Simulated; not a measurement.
# Pt4F, PBE: a self-consistent calculation at fixed positions

Program: an electronic-structure code (development build), plane waves with its own PAW datasets. The cell is a known structure type with other elements put in, at an estimated volume. It was generated, and needn't be a real material.

## Input

Lengths are in Å, energies in eV and positions fractional. Keys for the starting density, mixing and convergence are left out.

```yaml
crystal:
  lattice:
    - [0.0, 0.0, 3.825294]
    - [3.084567, -3.084567, 1.912647]
    - [3.084567, 3.084567, -1.912647]
  atoms:
    - { symbol: Pt, position: [0.4, 0.8, 0.6] }
    - { symbol: Pt, position: [0.2, 0.4, 0.8] }
    - { symbol: Pt, position: [0.6, 0.2, 0.4] }
    - { symbol: Pt, position: [0.8, 0.6, 0.2] }
    - { symbol: F, position: [0.0, 0.0, 0.0] }
kpoints:
  mp_grid: { grid: [6, 4, 4], shift: [0.0, 0.5, 0.5] }
magnetization:
  spin_polarized: false
scf:
  occupations: { method: gaussian, width: 0.0101 }
  lower_state_search: "off"
hamiltonian:
  pseudopotentials: { kind: paw }
  xc: pbe
basis:
  ecutwfc: 420
```

## Result

- Free energy: -50897.1516 eV per cell, -10179.4303 eV per atom (its zero depends on the PAW datasets)
- Energy extrapolated to zero smearing: -50897.1512 eV per cell
- Valence electrons: 79
- k-points at the start of the run: 48
- Spin: not polarised

Electrons near each atom are the smooth valence density's integral over a sphere (radii in Å: Pt 1.40, F 0.96). The spheres may overlap, only waves up to 11 Å⁻¹ are summed, and the values aren't ionic charges.

| Atom | Electrons |
|---|---|
| Pt 1 | 16.95 |
| Pt 2 | 16.95 |
| Pt 3 | 16.95 |
| Pt 4 | 16.95 |
| F 5 | 6.61 |

Long-wave Fourier components of the smooth valence density, as its integral over the cell times exp(-iG·r), in electrons:

| h k l | d, Å | Re | Im |
|---|---|---|---|
| 0 0 1 | 4.362 | -7.70 | 0.00 |
| 0 1 0 | 4.362 | -7.70 | 0.00 |
| 1 0 0 | 3.251 | -5.87 | 0.00 |
| 1 0 -1 | 3.251 | -5.87 | 0.00 |
| 1 1 0 | 3.251 | -5.87 | 0.00 |
| 1 1 -1 | 3.251 | -5.87 | 0.00 |
| 0 1 -1 | 3.085 | -5.50 | 0.00 |
| 0 1 1 | 3.085 | -5.50 | 0.00 |
| 1 0 1 | 2.238 | 34.9 | 0.00 |
| 1 1 1 | 2.238 | -3.17 | 0.00 |
| 1 1 -2 | 2.238 | 34.9 | 0.00 |
| 1 2 0 | 2.238 | 34.9 | 0.00 |
| 1 2 -1 | 2.238 | -3.17 | 0.00 |
| 1 0 -2 | 2.238 | -3.17 | 0.00 |

This state isn't known to be the ground state.
